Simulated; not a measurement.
# Hf5C5S4Ga2Cd, PBE: a self-consistent calculation at fixed positions

Program: an electronic-structure code (development build), plane waves with its own PAW datasets. The cell is a stack of two films. It was generated, and needn't be a real material.

## Input

Lengths are in Å, energies in eV and positions fractional. Keys for the starting density, mixing and convergence are left out.

```yaml
crystal:
  lattice:
    - [3.508193, 0.020084, 0.009503]
    - [1.77149, 3.080006, 0.016796]
    - [0.070842, 0.103676, 25.992386]
  atoms:
    - { symbol: Hf, position: [0.384923, 0.241523, 0.019424] }
    - { symbol: Hf, position: [0.712619, 0.522971, 0.098542] }
    - { symbol: Hf, position: [0.004756, 0.91058, 0.179514] }
    - { symbol: Hf, position: [0.368928, 0.239499, 0.26423] }
    - { symbol: Hf, position: [0.720034, 0.553767, 0.342004] }
    - { symbol: C, position: [0.038398, 0.879984, 0.060782] }
    - { symbol: C, position: [0.37889, 0.207714, 0.140372] }
    - { symbol: C, position: [0.759447, 0.522187, 0.218733] }
    - { symbol: C, position: [0.066875, 0.894444, 0.301545] }
    - { symbol: C, position: [0.369618, 0.213454, 0.379256] }
    - { symbol: S, position: [0.659314, 0.934415, 0.780845] }
    - { symbol: S, position: [0.336244, 0.57153, 0.645544] }
    - { symbol: Ga, position: [0.306529, 0.634207, 0.751323] }
    - { symbol: Ga, position: [0.315752, 0.613863, 0.470103] }
    - { symbol: Cd, position: [0.679718, 0.956425, 0.893701] }
    - { symbol: S, position: [0.981683, 0.241946, 0.545883] }
    - { symbol: S, position: [0.304492, 0.622558, 0.93376] }
kpoints:
  mp_grid: { grid: [6, 6, 1], shift: [0.0, 0.5, 0.0] }
magnetization:
  spin_polarized: false
scf:
  occupations: { method: fermi_dirac }
  lower_state_search: "off"
hamiltonian:
  pseudopotentials: { kind: paw }
  xc: pbe
basis:
  ecutwfc: 420
```

## Result

- Free energy: -99286.8559 eV per cell, -5840.4033 eV per atom (its zero depends on the PAW datasets)
- Energy extrapolated to zero smearing: -99286.7314 eV per cell
- Valence electrons: 220
- k-points at the start of the run: 18
- Spin: not polarised

Electrons near each atom are the smooth valence density's integral over a sphere (radii in Å: Hf 1.40, C 1.06, S 1.32, Ga 1.40, Cd 1.40). The spheres may overlap, only waves up to 11 Å⁻¹ are summed, and the values aren't ionic charges.

| Atom | Electrons |
|---|---|
| Hf 1 | 24.23 |
| Hf 2 | 24.62 |
| Hf 3 | 24.62 |
| Hf 4 | 24.57 |
| Hf 5 | 24.45 |
| C 6 | 3.98 |
| C 7 | 3.95 |
| C 8 | 3.93 |
| C 9 | 3.97 |
| C 10 | 3.57 |
| S 11 | 5.66 |
| S 12 | 4.78 |
| Ga 13 | 12.50 |
| Ga 14 | 11.51 |
| Cd 15 | 19.21 |
| S 16 | 4.89 |
| S 17 | 5.82 |

Long-wave Fourier components of the smooth valence density, as its integral over the cell times exp(-iG·r), in electrons:

| h k l | d, Å | Re | Im |
|---|---|---|---|
| 0 0 1 | 25.991 | 44.4 | -66.4 |
| 0 0 2 | 12.996 | -17.1 | -2.35 |
| 0 0 3 | 8.664 | 6.27 | -4.35 |
| 0 0 4 | 6.498 | 5.27 | -15.6 |
| 0 0 5 | 5.198 | -22.9 | 6.64 |
| 0 0 6 | 4.332 | -1.68 | -8.70 |
| 0 0 7 | 3.713 | -13.6 | -43.4 |
| 0 0 8 | 3.249 | 24.4 | -10.8 |
| 0 1 0 | 3.070 | -16.1 | -0.57 |
| 1 1 0 | 3.061 | -1.36 | 18.6 |
| 0 1 1 | 3.051 | 3.59 | 0.70 |
| 0 1 -1 | 3.046 | 35.3 | -22.2 |
| 1 1 1 | 3.043 | -30.2 | 23.3 |
| 1 1 -1 | 3.037 | -0.31 | 13.0 |

This state isn't known to be the ground state.
